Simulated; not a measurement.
# Ga4Ag2, PBE: a self-consistent calculation at fixed positions

Program: an electronic-structure code (development build), plane waves with its own PAW datasets. The cell is a known structure type with other elements put in, at an estimated volume. It was generated, and needn't be a real material.

## Input

Lengths are in Å, energies in eV and positions fractional. Keys for the starting density, mixing and convergence are left out.

```yaml
crystal:
  lattice:
    - [-2.269326, 3.499941, 3.973142]
    - [4.538652, 0.0, 0.0]
    - [2.269326, 3.499941, -3.973142]
  atoms:
    - { symbol: Ga, position: [0.23, 0.17, 0.89] }
    - { symbol: Ga, position: [0.61, 0.17, 0.27] }
    - { symbol: Ga, position: [0.77, 0.83, 0.11] }
    - { symbol: Ga, position: [0.39, 0.83, 0.73] }
    - { symbol: Ag, position: [0.89, 0.64, 0.61] }
    - { symbol: Ag, position: [0.11, 0.36, 0.39] }
kpoints:
  mp_grid: { grid: [4, 5, 4], shift: [0.0, 0.5, 0.0] }
magnetization:
  spin_polarized: false
scf:
  occupations: { method: fermi_dirac }
  lower_state_search: "off"
hamiltonian:
  pseudopotentials: { kind: paw }
  xc: pbe
basis:
  ecutwfc: 420
```

## Result

- Free energy: -30312.1065 eV per cell, -5052.0177 eV per atom (its zero depends on the PAW datasets)
- Energy extrapolated to zero smearing: -30312.0650 eV per cell
- Valence electrons: 90
- k-points at the start of the run: 27
- Spin: not polarised

Electrons near each atom are the smooth valence density's integral over a sphere (radii in Å: Ga 1.40, Ag 1.40). The spheres may overlap, only waves up to 11 Å⁻¹ are summed, and the values aren't ionic charges.

| Atom | Electrons |
|---|---|
| Ga 1 | 11.96 |
| Ga 2 | 11.96 |
| Ga 3 | 11.96 |
| Ga 4 | 11.96 |
| Ag 5 | 18.01 |
| Ag 6 | 18.01 |

Long-wave Fourier components of the smooth valence density, as its integral over the cell times exp(-iG·r), in electrons:

| h k l | d, Å | Re | Im |
|---|---|---|---|
| 0 0 1 | 5.253 | -10.7 | 0.00 |
| 1 0 0 | 5.253 | 10.7 | 0.00 |
| 1 0 -1 | 3.973 | -27.8 | 0.00 |
| 0 1 0 | 3.941 | 1.01 | 0.00 |
| 1 -1 -1 | 3.941 | 1.02 | 0.00 |
| 1 0 1 | 3.500 | 0.68 | 0.00 |
| 0 1 -1 | 2.749 | 33.9 | 0.00 |
| 1 1 0 | 2.749 | -33.9 | 0.00 |
| 1 -1 -2 | 2.749 | 33.9 | 0.00 |
| 2 -1 -1 | 2.749 | -33.9 | 0.00 |
| 0 0 2 | 2.626 | -8.75 | 0.00 |
| 2 0 0 | 2.626 | -8.75 | 0.00 |
| 0 1 2 | 2.617 | 26.0 | 0.00 |
| 1 1 1 | 2.617 | 26.0 | 0.00 |

This state isn't known to be the ground state.
